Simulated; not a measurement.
# Pb4Nb2Na2, PBE: a self-consistent calculation at fixed positions

Program: an electronic-structure code (development build), plane waves with its own PAW datasets. The cell is a known structure type with other elements put in, then strained and with its atoms displaced. It was generated, and needn't be a real material.

## Input

Lengths are in Å, energies in eV and positions fractional. Keys for the starting density, mixing and convergence are left out.

```yaml
crystal:
  lattice:
    - [1.819313, 3.011206, -0.030459]
    - [-1.909424, 3.063232, -0.132536]
    - [0.440332, -0.405946, 15.754289]
  atoms:
    - { symbol: Pb, position: [0.325555, 0.336616, 0.153137] }
    - { symbol: Pb, position: [0.670167, 0.729278, 0.637975] }
    - { symbol: Pb, position: [0.395614, 0.32838, 0.357352] }
    - { symbol: Pb, position: [0.599109, 0.694717, 0.857844] }
    - { symbol: Nb, position: [0.991957, 0.008719, 0.247756] }
    - { symbol: Nb, position: [0.931216, 0.042152, 0.760026] }
    - { symbol: Na, position: [0.010271, 0.992441, 0.99829] }
    - { symbol: Na, position: [0.026299, 0.980168, 0.497705] }
kpoints:
  mp_grid: { grid: [6, 6, 2], shift: [0.0, 0.0, 0.0] }
magnetization:
  spin_polarized: false
scf:
  occupations: { method: fermi_dirac }
  lower_state_search: "off"
hamiltonian:
  pseudopotentials: { kind: paw }
  xc: pbe
basis:
  ecutwfc: 420
```

## Result

- Free energy: -59695.8711 eV per cell, -7461.9839 eV per atom (its zero depends on the PAW datasets)
- Energy extrapolated to zero smearing: -59695.7694 eV per cell
- Valence electrons: 100
- k-points at the start of the run: 40
- Spin: not polarised

Electrons near each atom are the smooth valence density's integral over a sphere (radii in Å: Pb 1.40, Nb 1.40, Na 1.40). The spheres may overlap, only waves up to 11 Å⁻¹ are summed, and the values aren't ionic charges.

| Atom | Electrons |
|---|---|
| Pb 1 | 12.48 |
| Pb 2 | 12.27 |
| Pb 3 | 12.36 |
| Pb 4 | 12.48 |
| Nb 5 | 11.85 |
| Nb 6 | 11.70 |
| Na 7 | 8.39 |
| Na 8 | 8.42 |

Long-wave Fourier components of the smooth valence density, as its integral over the cell times exp(-iG·r), in electrons:

| h k l | d, Å | Re | Im |
|---|---|---|---|
| 0 0 1 | 15.720 | -0.02 | -0.87 |
| 0 0 2 | 7.860 | -18.3 | 1.92 |
| 0 0 3 | 5.240 | -3.61 | 3.14 |
| 0 0 4 | 3.930 | -1.64 | 0.22 |
| 0 1 0 | 3.212 | 16.3 | 0.44 |
| 0 1 -1 | 3.193 | 21.0 | -3.69 |
| 0 0 5 | 3.144 | 6.26 | 0.13 |
| 1 0 0 | 3.136 | 7.20 | 1.60 |
| 0 1 1 | 3.102 | -21.2 | 2.45 |
| 1 0 1 | 3.087 | -19.7 | -2.43 |
| 1 0 -1 | 3.065 | 21.2 | -0.94 |
| 0 1 -2 | 3.053 | 1.38 | 4.74 |
| 1 1 0 | 3.033 | 13.8 | 2.92 |
| 1 1 -1 | 3.007 | -17.1 | -0.22 |

This state isn't known to be the ground state.
